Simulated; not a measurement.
# TaPr, HSE06: a self-consistent calculation at fixed positions

Program: an electronic-structure code (development build), plane waves with its own PAW datasets. The cell is a known structure type with other elements put in, at an estimated volume. It was generated, and needn't be a real material.

## Input

Lengths are in Å, energies in eV and positions fractional. Keys for the starting density, mixing and convergence are left out.

```yaml
crystal:
  lattice:
    - [3.908677, 0.0, 0.0]
    - [0.0, 3.908677, 0.0]
    - [0.0, 0.0, 3.908677]
  atoms:
    - { symbol: Ta, position: [0.0, 0.0, 0.0] }
    - { symbol: Pr, position: [0.5, 0.5, 0.5] }
kpoints:
  mp_grid: { grid: [3, 3, 3], shift: [0, 0, 0] }
magnetization:
  spin_polarized: false
scf:
  occupations: { method: fermi_dirac, width: 0.094 }
hamiltonian:
  pseudopotentials: { kind: paw }
  xc: hse06
basis:
  ecutwfc: 420
```

## Result

The hybrid ran on the mesh above. Its free energy and density were then corrected to a 5×5×5 mesh, by adding the change that a PBE run showed between the two meshes.

- Free energy: -16866.3893 eV per cell, -8433.1946 eV per atom (its zero depends on the PAW datasets)
- Valence electrons: 26
- k-points at the start of the run: 4
- Spin: not polarised

Electrons near each atom are the smooth valence density's integral over a sphere (radii in Å: Ta 1.40, Pr 1.40). The spheres may overlap, only waves up to 11 Å⁻¹ are summed, and the values aren't ionic charges.

| Atom | Electrons |
|---|---|
| Ta 1 | 10.74 |
| Pr 2 | 10.37 |

Long-wave Fourier components of the smooth valence density, as its integral over the cell times exp(-iG·r), in electrons:

| h k l | d, Å | Re | Im |
|---|---|---|---|
| 0 0 1 | 3.909 | 0.80 | 0.00 |
| 0 1 0 | 3.909 | 0.80 | 0.00 |
| 1 0 0 | 3.909 | 0.80 | 0.00 |
| 0 1 1 | 2.764 | 10.6 | 0.00 |
| 0 1 -1 | 2.764 | 10.6 | 0.00 |
| 1 0 1 | 2.764 | 10.6 | 0.00 |
| 1 0 -1 | 2.764 | 10.6 | 0.00 |
| 1 1 0 | 2.764 | 10.6 | 0.00 |
| 1 -1 0 | 2.764 | 10.6 | 0.00 |
| 1 1 1 | 2.257 | 0.88 | 0.00 |
| 1 1 -1 | 2.257 | 0.88 | 0.00 |
| 1 -1 1 | 2.257 | 0.88 | 0.00 |
| 1 -1 -1 | 2.257 | 0.88 | 0.00 |
| 0 0 2 | 1.954 | 5.54 | 0.00 |

A later search on this cell and these settings reached a lower state, so the state above isn't the ground state.
